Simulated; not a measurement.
# Pb4Mg4Ba2, a composed functional: a self-consistent calculation at fixed positions

Program: an electronic-structure code (development build), plane waves with its own PAW datasets. The cell is a known structure type with other elements put in, at an estimated volume, with no exact symmetry. It was generated, and needn't be a real material.

## Input

Lengths are in Å, energies in eV and positions fractional. Keys for the starting density, mixing and convergence are left out.

```yaml
crystal:
  lattice:
    - [4.88957422, -0.00920219, 0.0247577]
    - [-0.00920219, 4.69762247, -0.04259629]
    - [0.0599639, -0.10316789, 11.99625123]
  atoms:
    - { symbol: Pb, position: [0.988943, 0.521339, 0.868139] }
    - { symbol: Pb, position: [0.493347, 0.987311, 0.130005] }
    - { symbol: Mg, position: [0.990488, 0.009643, 0.00556] }
    - { symbol: Mg, position: [0.506201, 0.494928, 0.000637] }
    - { symbol: Mg, position: [0.994516, 0.498886, 0.622237] }
    - { symbol: Mg, position: [0.512001, 0.006825, 0.371872] }
    - { symbol: Ba, position: [0.984811, 0.492099, 0.252073] }
    - { symbol: Ba, position: [0.493882, 0.992243, 0.744285] }
    - { symbol: Pb, position: [0.012453, 0.992272, 0.49806] }
    - { symbol: Pb, position: [0.489797, 0.499935, 0.500933] }
kpoints:
  mp_grid: { grid: [4, 4, 2], shift: [0.0, 0.0, 0.5] }
magnetization:
  spin_polarized: false
scf:
  occupations: { method: fermi_dirac }
  lower_state_search: "off"
hamiltonian:
  pseudopotentials: { kind: paw }
  xc: { exchange: pbe, correlation: vwn5 }
basis:
  ecutwfc: 420
```

## Result

- Free energy: -67793.2781 eV per cell, -6779.3278 eV per atom (its zero depends on the PAW datasets)
- Energy extrapolated to zero smearing: -67793.2425 eV per cell
- Valence electrons: 116
- k-points at the start of the run: 16
- Spin: not polarised

Electrons near each atom are the smooth valence density's integral over a sphere (radii in Å: Pb 1.40, Mg 1.40, Ba 1.40). The spheres may overlap, only waves up to 11 Å⁻¹ are summed, and the values aren't ionic charges.

| Atom | Electrons |
|---|---|
| Pb 1 | 12.29 |
| Pb 2 | 12.32 |
| Mg 3 | 8.98 |
| Mg 4 | 8.99 |
| Mg 5 | 9.08 |
| Mg 6 | 9.06 |
| Ba 7 | 7.41 |
| Ba 8 | 7.40 |
| Pb 9 | 12.27 |
| Pb 10 | 12.27 |

Long-wave Fourier components of the smooth valence density, as its integral over the cell times exp(-iG·r), in electrons:

| h k l | d, Å | Re | Im |
|---|---|---|---|
| 0 0 1 | 11.994 | -3.30 | -0.61 |
| 0 0 2 | 5.997 | 24.9 | -0.89 |
| 1 0 0 | 4.889 | -0.04 | 0.90 |
| 0 1 0 | 4.697 | 0.03 | 1.59 |
| 1 0 1 | 4.544 | 0.00 | 16.8 |
| 1 0 -1 | 4.512 | -0.40 | -13.1 |
| 0 1 -1 | 4.400 | 1.43 | 16.2 |
| 0 1 1 | 4.348 | -0.99 | -15.2 |
| 0 0 3 | 3.998 | -6.54 | -0.72 |
| 1 0 2 | 3.808 | -1.01 | 2.60 |
| 1 0 -2 | 3.771 | 1.67 | -4.23 |
| 0 1 -2 | 3.730 | -0.16 | 3.05 |
| 0 1 2 | 3.667 | -0.63 | -3.72 |
| 1 -1 0 | 3.394 | -8.24 | -1.68 |

This state isn't known to be the ground state.
